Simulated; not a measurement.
# Li4Be2Si2O8, PBE: a self-consistent calculation at fixed positions

Program: an electronic-structure code (development build), plane waves with its own PAW datasets. The cell is disordered. It was generated, and needn't be a real material.

## Input

Lengths are in Å, energies in eV and positions fractional. Keys for the starting density, mixing and convergence are left out.

```yaml
crystal:
  lattice:
    - [5.168916, -0.044514, -0.023639]
    - [-0.810709, 5.898446, -0.101904]
    - [0.064323, 0.001887, 4.776199]
  atoms:
    - { symbol: Li, position: [0.424477, 0.50992, 0.782254] }
    - { symbol: Li, position: [0.259254, 0.4639, 0.282963] }
    - { symbol: Li, position: [0.735939, 0.920665, 0.915426] }
    - { symbol: Li, position: [0.620393, 0.79238, 0.415018] }
    - { symbol: Be, position: [0.058108, 0.792006, 0.293231] }
    - { symbol: Be, position: [0.788257, 0.547093, 0.076345] }
    - { symbol: Si, position: [0.416951, 0.100166, 0.211362] }
    - { symbol: Si, position: [0.862575, 0.189545, 0.29618] }
    - { symbol: O, position: [0.363173, 0.775272, 0.0685] }
    - { symbol: O, position: [0.274391, 0.960041, 0.573956] }
    - { symbol: O, position: [0.027628, 0.351731, 0.640774] }
    - { symbol: O, position: [0.674524, 0.44336, 0.442251] }
    - { symbol: O, position: [0.116116, 0.831468, 0.858745] }
    - { symbol: O, position: [0.069585, 0.179711, 0.917761] }
    - { symbol: O, position: [0.926712, 0.61362, 0.609795] }
    - { symbol: O, position: [0.550445, 0.185026, 0.745675] }
kpoints:
  mp_grid: { grid: [4, 3, 4], shift: [0.5, 0.0, 0.5] }
magnetization:
  spin_polarized: false
scf:
  occupations: { method: fermi_dirac }
  lower_state_search: "off"
hamiltonian:
  pseudopotentials: { kind: paw }
  xc: pbe
basis:
  ecutwfc: 420
```

## Result

- Free energy: -6795.0986 eV per cell, -424.6937 eV per atom (its zero depends on the PAW datasets)
- Energy extrapolated to zero smearing: -6795.0073 eV per cell
- Valence electrons: 72
- k-points at the start of the run: 24
- Spin: not polarised

Electrons near each atom are the smooth valence density's integral over a sphere (radii in Å: Li 1.40, Be 1.31, Si 1.40, O 0.95). The spheres may overlap, only waves up to 11 Å⁻¹ are summed, and the values aren't ionic charges.

| Atom | Electrons |
|---|---|
| Li 1 | 3.01 |
| Li 2 | 3.19 |
| Li 3 | 3.35 |
| Li 4 | 3.27 |
| Be 5 | 2.32 |
| Be 6 | 1.78 |
| Si 7 | 3.51 |
| Si 8 | 3.62 |
| O 9 | 5.64 |
| O 10 | 5.54 |
| O 11 | 5.52 |
| O 12 | 5.60 |
| O 13 | 5.46 |
| O 14 | 5.46 |
| O 15 | 5.49 |
| O 16 | 5.43 |

Long-wave Fourier components of the smooth valence density, as the integral over the cell of the density times exp(-iG·r), in electrons:

| h k l | d, Å | Re | Im |
|---|---|---|---|
| 0 1 0 | 5.891 | 1.26 | -0.62 |
| 1 0 0 | 5.115 | 3.70 | -5.25 |
| 0 0 1 | 4.776 | -3.84 | 11.6 |
| 1 -1 0 | 4.172 | -7.84 | -7.64 |
| 0 1 -1 | 3.742 | 5.26 | 0.82 |
| 0 1 1 | 3.679 | 13.0 | 5.93 |
| 1 1 0 | 3.612 | 1.67 | -8.82 |
| 1 0 1 | 3.502 | 2.47 | 0.11 |
| 1 0 -1 | 3.480 | -2.57 | -13.6 |
| 1 -1 1 | 3.170 | 9.03 | 7.52 |
| 1 -1 -1 | 3.115 | -3.32 | 11.8 |
| 0 2 0 | 2.946 | -3.34 | 4.73 |
| 1 1 -1 | 2.890 | 9.35 | 5.42 |
| 1 1 1 | 2.872 | 4.55 | 1.14 |

This state isn't known to be the ground state.
